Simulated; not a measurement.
# Ho4Co12B8, PBE: a self-consistent calculation at fixed positions

Program: an electronic-structure code (development build), plane waves with its own PAW datasets. The cell is strained, with displaced atoms. It was generated, and needn't be a real material.

## Input

Lengths are in Å, energies in eV and positions fractional. Keys for the starting density, mixing and convergence are left out.

```yaml
crystal:
  lattice:
    - [2.546188, 4.263648, -3.016661]
    - [-2.61439, 4.267739, 2.965935]
    - [5.153151, -0.074662, 5.976432]
  atoms:
    - { symbol: Ho, position: [0.984168, 0.020975, 0.008143] }
    - { symbol: Ho, position: [0.473398, 0.497231, 0.495812] }
    - { symbol: Ho, position: [0.253662, 0.766244, 0.746881] }
    - { symbol: Ho, position: [0.765096, 0.256762, 0.279124] }
    - { symbol: Co, position: [0.135043, 0.873053, 0.365075] }
    - { symbol: Co, position: [0.608845, 0.375071, 0.880629] }
    - { symbol: Co, position: [0.376546, 0.632283, 0.121636] }
    - { symbol: Co, position: [0.883498, 0.124538, 0.624086] }
    - { symbol: Co, position: [0.289008, 0.242461, 0.24078] }
    - { symbol: Co, position: [0.003479, 0.498738, 0.509196] }
    - { symbol: Co, position: [0.718043, 0.765694, 0.742685] }
    - { symbol: Co, position: [0.553151, 0.020837, 0.987083] }
    - { symbol: Co, position: [0.984464, 0.513298, 0.989202] }
    - { symbol: Co, position: [0.499293, 0.998227, 0.465765] }
    - { symbol: Co, position: [0.20617, 0.246075, 0.767353] }
    - { symbol: Co, position: [0.750459, 0.787818, 0.248886] }
    - { symbol: B, position: [0.067551, 0.630884, 0.251069] }
    - { symbol: B, position: [0.592304, 0.098104, 0.747428] }
    - { symbol: B, position: [0.340671, 0.304214, 0.980387] }
    - { symbol: B, position: [0.830971, 0.810526, 0.511399] }
    - { symbol: B, position: [0.191589, 0.181217, 0.510387] }
    - { symbol: B, position: [0.684706, 0.652717, 0.973336] }
    - { symbol: B, position: [0.420409, 0.898755, 0.262422] }
    - { symbol: B, position: [0.908227, 0.435948, 0.747055] }
kpoints:
  mp_grid: { grid: [3, 3, 3], shift: [0.5, 0.5, 0.5] }
magnetization:
  spin_polarized: false
scf:
  occupations: { method: methfessel_paxton, width: 0.0186 }
  lower_state_search: "off"
hamiltonian:
  pseudopotentials: { kind: paw }
  xc: pbe
basis:
  ecutwfc: 420
```

## Result

- Free energy: -108033.1628 eV per cell, -4501.3818 eV per atom (its zero depends on the PAW datasets)
- Energy extrapolated to zero smearing: -108033.1627 eV per cell
- Valence electrons: 312
- k-points at the start of the run: 14
- Spin: not polarised

Electrons near each atom are the smooth valence density's integral over a sphere (radii in Å: Ho 1.40, Co 1.39, B 1.15). The spheres may overlap, only waves up to 11 Å⁻¹ are summed, and the values aren't ionic charges.

| Atom | Electrons |
|---|---|
| Ho 1 | 19.24 |
| Ho 2 | 19.19 |
| Ho 3 | 19.12 |
| Ho 4 | 19.24 |
| Co 5 | 17.62 |
| Co 6 | 17.74 |
| Co 7 | 17.06 |
| Co 8 | 17.40 |
| Co 9 | 17.12 |
| Co 10 | 17.41 |
| Co 11 | 17.52 |
| Co 12 | 17.43 |
| Co 13 | 17.32 |
| Co 14 | 17.61 |
| Co 15 | 17.59 |
| Co 16 | 17.36 |
| B 17 | 3.17 |
| B 18 | 3.06 |
| B 19 | 3.34 |
| B 20 | 3.02 |
| B 21 | 2.94 |
| B 22 | 3.33 |
| B 23 | 3.50 |
| B 24 | 3.07 |

Long-wave Fourier components of the smooth valence density, as its integral over the cell times exp(-iG·r), in electrons:

| h k l | d, Å | Re | Im |
|---|---|---|---|
| 0 0 1 | 7.804 | -0.62 | -1.16 |
| 0 1 0 | 5.774 | 7.34 | -2.69 |
| 1 0 0 | 5.751 | -1.81 | 3.84 |
| 1 0 -1 | 4.924 | 0.12 | -0.19 |
| 0 1 1 | 4.869 | 2.22 | -8.33 |
| 0 1 -1 | 4.444 | 0.13 | 2.73 |
| 1 0 1 | 4.383 | -0.06 | 11.2 |
| 1 1 0 | 4.265 | 1.79 | 4.49 |
| 1 -1 0 | 3.908 | -1.29 | 11.3 |
| 0 0 2 | 3.902 | -0.41 | 13.4 |
| 1 1 -1 | 3.774 | -11.2 | 6.57 |
| 1 -1 -1 | 3.720 | 13.0 | -2.29 |
| 1 1 1 | 3.712 | 7.52 | 2.01 |
| 1 0 -2 | 3.428 | 3.59 | 16.2 |

This state isn't known to be the ground state.
